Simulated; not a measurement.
# Na4Ge6Lu6, PBE: a self-consistent calculation at fixed positions

Program: an electronic-structure code (development build), plane waves with its own PAW datasets. The cell is a known structure type with other elements put in, at an estimated volume. It was generated, and needn't be a real material.

## Input

Lengths are in Å, energies in eV and positions fractional. Keys for the starting density, mixing and convergence are left out.

```yaml
crystal:
  lattice:
    - [4.127361, 0.0, 0.0]
    - [2.06368, -5.46023, 0.0]
    - [0.0, 0.0, -14.649472]
  atoms:
    - { symbol: Na, position: [0.711, 0.578, 0.92] }
    - { symbol: Na, position: [0.289, 0.422, 0.42] }
    - { symbol: Na, position: [0.289, 0.422, 0.08] }
    - { symbol: Na, position: [0.711, 0.578, 0.58] }
    - { symbol: Ge, position: [0.127, 0.746, 0.956] }
    - { symbol: Ge, position: [0.873, 0.254, 0.456] }
    - { symbol: Ge, position: [0.873, 0.254, 0.044] }
    - { symbol: Ge, position: [0.127, 0.746, 0.544] }
    - { symbol: Lu, position: [0.428, 0.144, 0.895] }
    - { symbol: Lu, position: [0.572, 0.856, 0.395] }
    - { symbol: Lu, position: [0.572, 0.856, 0.105] }
    - { symbol: Lu, position: [0.428, 0.144, 0.605] }
    - { symbol: Lu, position: [0.138, 0.724, 0.75] }
    - { symbol: Lu, position: [0.862, 0.276, 0.25] }
    - { symbol: Ge, position: [0.836, 0.328, 0.75] }
    - { symbol: Ge, position: [0.164, 0.672, 0.25] }
kpoints:
  mp_grid: { grid: [5, 4, 2], shift: [0.5, 0.5, 0.5] }
magnetization:
  spin_polarized: false
scf:
  occupations: { method: gaussian, width: 0.0926 }
  lower_state_search: "off"
hamiltonian:
  pseudopotentials: { kind: paw }
  xc: pbe
basis:
  ecutwfc: 420
```

## Result

- Free energy: -120109.0859 eV per cell, -7506.8179 eV per atom (its zero depends on the PAW datasets)
- Energy extrapolated to zero smearing: -120109.0524 eV per cell
- Valence electrons: 270
- k-points at the start of the run: 10
- Spin: not polarised

Electrons near each atom are the smooth valence density's integral over a sphere (radii in Å: Na 1.40, Ge 1.40, Lu 1.40). The spheres may overlap, only waves up to 11 Å⁻¹ are summed, and the values aren't ionic charges.

| Atom | Electrons |
|---|---|
| Na 1 | 8.98 |
| Na 2 | 8.98 |
| Na 3 | 8.98 |
| Na 4 | 8.98 |
| Ge 5 | 13.13 |
| Ge 6 | 13.13 |
| Ge 7 | 13.13 |
| Ge 8 | 13.13 |
| Lu 9 | 22.84 |
| Lu 10 | 22.84 |
| Lu 11 | 22.84 |
| Lu 12 | 22.84 |
| Lu 13 | 22.78 |
| Lu 14 | 22.78 |
| Ge 15 | 12.99 |
| Ge 16 | 12.99 |

Long-wave Fourier components of the smooth valence density, as its integral over the cell times exp(-iG·r), in electrons:

| h k l | d, Å | Re | Im |
|---|---|---|---|
| 0 0 2 | 7.325 | 13.1 | 0.00 |
| 0 1 0 | 5.460 | 5.60 | 0.00 |
| 0 1 1 | 5.116 | 0.09 | 0.00 |
| 0 1 -1 | 5.116 | -0.09 | 0.00 |
| 0 1 2 | 4.378 | 14.8 | 0.00 |
| 0 1 -2 | 4.378 | 14.8 | 0.00 |
| 1 0 0 | 3.861 | -9.61 | 0.00 |
| 1 1 0 | 3.861 | -9.60 | 0.00 |
| 1 0 1 | 3.733 | 26.1 | 0.00 |
| 1 0 -1 | 3.733 | -26.1 | 0.00 |
| 1 1 1 | 3.733 | -26.1 | 0.00 |
| 1 1 -1 | 3.733 | 26.1 | 0.00 |
| 0 0 4 | 3.662 | 0.17 | 0.00 |
| 0 1 3 | 3.640 | 27.7 | 0.00 |

This state isn't known to be the ground state.
